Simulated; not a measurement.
# Ti2Cl2O2, r2SCAN: a self-consistent calculation at fixed positions

Program: an electronic-structure code (development build), plane waves with its own PAW datasets. The cell matches entry 1538554 of the Crystallography Open Database, at 1.038 times its volume per atom.

## Input

Lengths are in Å, energies in eV and positions fractional. Keys for the starting density, mixing and convergence are left out.

```yaml
crystal:
  lattice:
    - [3.83738359, 0.0, 0.0]
    - [0.0, 3.42225766, 0.0]
    - [0.0, 0.0, 8.1303932]
  atoms:
    - { symbol: Ti, position: [0.0, 0.5, 0.122] }
    - { symbol: Ti, position: [0.5, 0.0, 0.878] }
    - { symbol: Cl, position: [0.0, 0.0, 0.32] }
    - { symbol: Cl, position: [0.5, 0.5, 0.68] }
    - { symbol: O, position: [0.0, 0.0, 0.935] }
    - { symbol: O, position: [0.5, 0.5, 0.065] }
kpoints:
  mp_grid: { grid: [5, 5, 3], shift: [0.5, 0.0, 0.5] }
magnetization:
  spin_polarized: false
scf:
  occupations: { method: fermi_dirac }
  lower_state_search: "off"
hamiltonian:
  pseudopotentials: { kind: paw }
  xc: r2scan
basis:
  ecutwfc: 500
```

## Result

- Free energy: -8322.7761 eV per cell, -1387.1294 eV per atom (its zero depends on the PAW datasets)
- Energy extrapolated to zero smearing: -8322.6842 eV per cell
- Valence electrons: 50
- k-points at the start of the run: 18
- Spin: not polarised

Electrons near each atom are the smooth valence density's integral over a sphere (radii in Å: Ti 1.40, Cl 1.28, O 0.95). The spheres may overlap, only waves up to 11 Å⁻¹ are summed, and the values aren't ionic charges.

| Atom | Electrons |
|---|---|
| Ti 1 | 11.21 |
| Ti 2 | 11.21 |
| Cl 3 | 6.31 |
| Cl 4 | 6.31 |
| O 5 | 5.76 |
| O 6 | 5.76 |

Long-wave Fourier components of the smooth valence density, as its integral over the cell times exp(-iG·r), in electrons:

| h k l | d, Å | Re | Im |
|---|---|---|---|
| 0 0 1 | 8.130 | 20.9 | 0.00 |
| 0 0 2 | 4.065 | 1.57 | 0.00 |
| 1 0 1 | 3.470 | 0.00 | -14.7 |
| 1 0 -1 | 3.470 | 0.00 | 14.7 |
| 0 1 1 | 3.154 | 0.00 | 7.19 |
| 0 1 -1 | 3.154 | 0.00 | -7.19 |
| 1 0 2 | 2.791 | 0.00 | -2.60 |
| 1 0 -2 | 2.791 | 0.00 | 2.60 |
| 0 0 3 | 2.710 | -0.25 | 0.00 |
| 0 1 2 | 2.618 | 0.00 | 23.1 |
| 0 1 -2 | 2.618 | 0.00 | -23.1 |
| 1 1 0 | 2.554 | 0.71 | 0.00 |
| 1 -1 0 | 2.554 | 0.71 | 0.00 |
| 1 1 1 | 2.437 | -3.67 | 0.00 |

This state isn't known to be the ground state.
